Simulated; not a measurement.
# Cd6AgSn, PBE: a self-consistent calculation at fixed positions

Program: an electronic-structure code (development build), plane waves with its own PAW datasets. The cell is a known structure type with other elements put in, at an estimated volume. It was generated, and needn't be a real material.

## Input

Lengths are in Å, energies in eV and positions fractional. Keys for the starting density, mixing and convergence are left out.

```yaml
crystal:
  lattice:
    - [6.179121, 0.0, 0.0]
    - [-3.002941, 5.466836, 0.0]
    - [0.081704, -3.260246, 5.838177]
  atoms:
    - { symbol: Cd, position: [0.2508, 0.8537, 0.7367] }
    - { symbol: Cd, position: [0.7492, 0.1463, 0.2633] }
    - { symbol: Cd, position: [0.5758, 0.4399, 0.7232] }
    - { symbol: Cd, position: [0.4242, 0.5601, 0.2768] }
    - { symbol: Cd, position: [0.8644, 0.1243, 0.7376] }
    - { symbol: Cd, position: [0.1356, 0.8757, 0.2624] }
    - { symbol: Ag, position: [0.0, 0.0, 0.0] }
    - { symbol: Sn, position: [0.5, 0.0, 0.5] }
kpoints:
  mp_grid: { grid: [4, 4, 3], shift: [0.0, 0.0, 0.5] }
magnetization:
  spin_polarized: false
scf:
  occupations: { method: fermi_dirac }
  lower_state_search: "off"
hamiltonian:
  pseudopotentials: { kind: paw }
  xc: pbe
basis:
  ecutwfc: 420
```

## Result

- Free energy: -63132.0123 eV per cell, -7891.5015 eV per atom (its zero depends on the PAW datasets)
- Energy extrapolated to zero smearing: -63131.9658 eV per cell
- Valence electrons: 153
- k-points at the start of the run: 26
- Spin: not polarised

Electrons near each atom are the smooth valence density's integral over a sphere (radii in Å: Cd 1.40, Ag 1.40, Sn 1.40). The spheres may overlap, only waves up to 11 Å⁻¹ are summed, and the values aren't ionic charges.

| Atom | Electrons |
|---|---|
| Cd 1 | 18.95 |
| Cd 2 | 18.95 |
| Cd 3 | 18.91 |
| Cd 4 | 18.91 |
| Cd 5 | 18.96 |
| Cd 6 | 18.96 |
| Ag 7 | 18.42 |
| Sn 8 | 13.57 |

Long-wave Fourier components of the smooth valence density, as its integral over the cell times exp(-iG·r), in electrons:

| h k l | d, Å | Re | Im |
|---|---|---|---|
| 0 0 1 | 5.838 | -6.57 | 0.00 |
| 1 0 0 | 5.246 | -3.09 | 0.00 |
| 1 -1 0 | 5.128 | -1.94 | 0.00 |
| 0 1 -1 | 5.114 | -2.63 | 0.00 |
| 0 1 0 | 4.773 | 40.0 | 0.00 |
| 1 -1 1 | 4.536 | 36.7 | 0.00 |
| 1 0 -1 | 4.497 | 36.4 | 0.00 |
| 1 0 1 | 3.494 | 20.0 | 0.00 |
| 1 -1 -1 | 3.407 | 11.5 | 0.00 |
| 0 1 -2 | 3.310 | 13.1 | 0.00 |
| 1 1 -1 | 3.154 | -4.59 | 0.00 |
| 1 -2 1 | 3.114 | -24.5 | 0.00 |
| 2 -1 0 | 3.088 | -23.3 | 0.00 |
| 0 1 1 | 3.040 | 13.1 | 0.00 |

This state isn't known to be the ground state.
